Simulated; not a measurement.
# Y2O4Cu2, LDA: a self-consistent calculation at fixed positions

Program: an electronic-structure code (development build), plane waves with its own PAW datasets. The cell matches entry 1531596 of the Crystallography Open Database, at 1.003 times its volume per atom.

## Input

Lengths are in Å, energies in eV and positions fractional. Keys for the starting density, mixing and convergence are left out.

```yaml
crystal:
  lattice:
    - [1.771267, 3.06792, 0.0]
    - [-1.771267, 3.06792, 0.0]
    - [0.0, 0.0, 11.415355]
  atoms:
    - { symbol: "Y", position: [0.0, 0.0, 0.0] }
    - { symbol: "Y", position: [0.0, 0.0, 0.5] }
    - { symbol: O, position: [0.3333, 0.3334, 0.0905] }
    - { symbol: O, position: [0.6666, 0.6667, 0.5905] }
    - { symbol: O, position: [0.3333, 0.3334, 0.4095] }
    - { symbol: O, position: [0.6667, 0.6667, 0.9095] }
    - { symbol: Cu, position: [0.3333, 0.3334, 0.25] }
    - { symbol: Cu, position: [0.6666, 0.6667, 0.75] }
kpoints:
  mp_grid: { grid: [6, 6, 2], shift: [0.0, 0.0, 0.5] }
magnetization:
  spin_polarized: false
scf:
  occupations: { method: fermi_dirac, width: 0.0971 }
  lower_state_search: "off"
hamiltonian:
  pseudopotentials: { kind: paw }
  xc: lda
basis:
  ecutwfc: 420
```

## Result

- Free energy: -22832.7722 eV per cell, -2854.0965 eV per atom (its zero depends on the PAW datasets)
- Energy extrapolated to zero smearing: -22832.7722 eV per cell
- Valence electrons: 84
- k-points at the start of the run: 36
- Spin: not polarised

Electrons near each atom are the smooth valence density's integral over a sphere (radii in Å: Y 1.40, O 0.95, Cu 1.40). The spheres may overlap, only waves up to 11 Å⁻¹ are summed, and the values aren't ionic charges.

| Atom | Electrons |
|---|---|
| Y 1 | 9.03 |
| Y 2 | 9.03 |
| O 3 | 5.71 |
| O 4 | 5.71 |
| O 5 | 5.71 |
| O 6 | 5.71 |
| Cu 7 | 19.05 |
| Cu 8 | 19.05 |

Long-wave Fourier components of the smooth valence density, as its integral over the cell times exp(-iG·r), in electrons:

| h k l | d, Å | Re | Im |
|---|---|---|---|
| 0 0 2 | 5.708 | -8.38 | 0.00 |
| 1 0 0 | 3.068 | -13.1 | -0.01 |
| 0 1 0 | 3.068 | -13.1 | 0.01 |
| 1 1 0 | 3.068 | -13.1 | 0.00 |
| 1 0 1 | 2.963 | -33.3 | -0.01 |
| 1 0 -1 | 2.963 | 33.3 | 0.01 |
| 0 1 1 | 2.963 | -33.3 | 0.01 |
| 0 1 -1 | 2.963 | 33.3 | -0.01 |
| 1 1 1 | 2.963 | 33.3 | 0.00 |
| 1 1 -1 | 2.963 | -33.3 | 0.00 |
| 0 0 4 | 2.854 | 27.4 | 0.00 |
| 0 1 2 | 2.702 | 19.6 | 0.00 |
| 0 1 -2 | 2.702 | 19.6 | 0.00 |
| 1 0 2 | 2.702 | 19.6 | 0.01 |

This state isn't known to be the ground state.
